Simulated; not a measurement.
# Cl3Al, RPBE: a self-consistent calculation at fixed positions

Program: an electronic-structure code (development build), plane waves with its own PAW datasets. The cell matches entry 1010563 of the Crystallography Open Database, at 1.006 times its volume per atom.

## Input

Lengths are in Å, energies in eV and positions fractional. Keys for the starting density, mixing and convergence are left out.

```yaml
crystal:
  lattice:
    - [3.481702, 0.0, 0.0]
    - [-1.740851, 3.015244, 0.0]
    - [0.0, 0.0, 8.526414]
  atoms:
    - { symbol: Cl, position: [0.0, 0.0, 0.0] }
    - { symbol: Cl, position: [0.33333, 0.66667, 0.33333] }
    - { symbol: Cl, position: [0.66667, 0.33333, 0.66667] }
    - { symbol: Al, position: [0.0, 0.0, 0.5] }
kpoints:
  mp_grid: { grid: [6, 6, 2], shift: [0.0, 0.0, 0.0] }
magnetization:
  spin_polarized: false
scf:
  occupations: { method: fermi_dirac }
  lower_state_search: "off"
hamiltonian:
  pseudopotentials: { kind: paw }
  xc: rpbe
basis:
  ecutwfc: 420
```

## Result

- Free energy: -3792.2623 eV per cell, -948.0656 eV per atom (its zero depends on the PAW datasets)
- Energy extrapolated to zero smearing: -3792.2092 eV per cell
- Valence electrons: 24
- k-points at the start of the run: 14
- Spin: not polarised

Electrons near each atom are the smooth valence density's integral over a sphere (radii in Å: Cl 1.28, Al 1.40). The spheres may overlap, only waves up to 11 Å⁻¹ are summed, and the values aren't ionic charges.

| Atom | Electrons |
|---|---|
| Cl 1 | 6.03 |
| Cl 2 | 6.22 |
| Cl 3 | 6.22 |
| Al 4 | 2.05 |

Long-wave Fourier components of the smooth valence density, as its integral over the cell times exp(-iG·r), in electrons:

| h k l | d, Å | Re | Im |
|---|---|---|---|
| 0 0 1 | 8.526 | -2.05 | 0.00 |
| 0 0 2 | 4.263 | 1.52 | 0.00 |
| 0 1 0 | 3.015 | 0.46 | 0.00 |
| 1 0 0 | 3.015 | 0.46 | 0.00 |
| 1 -1 0 | 3.015 | 0.46 | 0.00 |
| 0 1 1 | 2.843 | 9.31 | 0.00 |
| 0 1 -1 | 2.843 | -0.22 | 0.00 |
| 1 0 1 | 2.843 | -0.22 | 0.00 |
| 1 0 -1 | 2.843 | 9.31 | 0.00 |
| 1 -1 1 | 2.843 | 9.31 | 0.00 |
| 1 -1 -1 | 2.843 | -0.22 | 0.00 |
| 0 0 3 | 2.842 | 9.14 | 0.00 |
| 0 1 2 | 2.462 | -0.12 | 0.00 |
| 0 1 -2 | 2.462 | 7.48 | 0.00 |

This state isn't known to be the ground state.
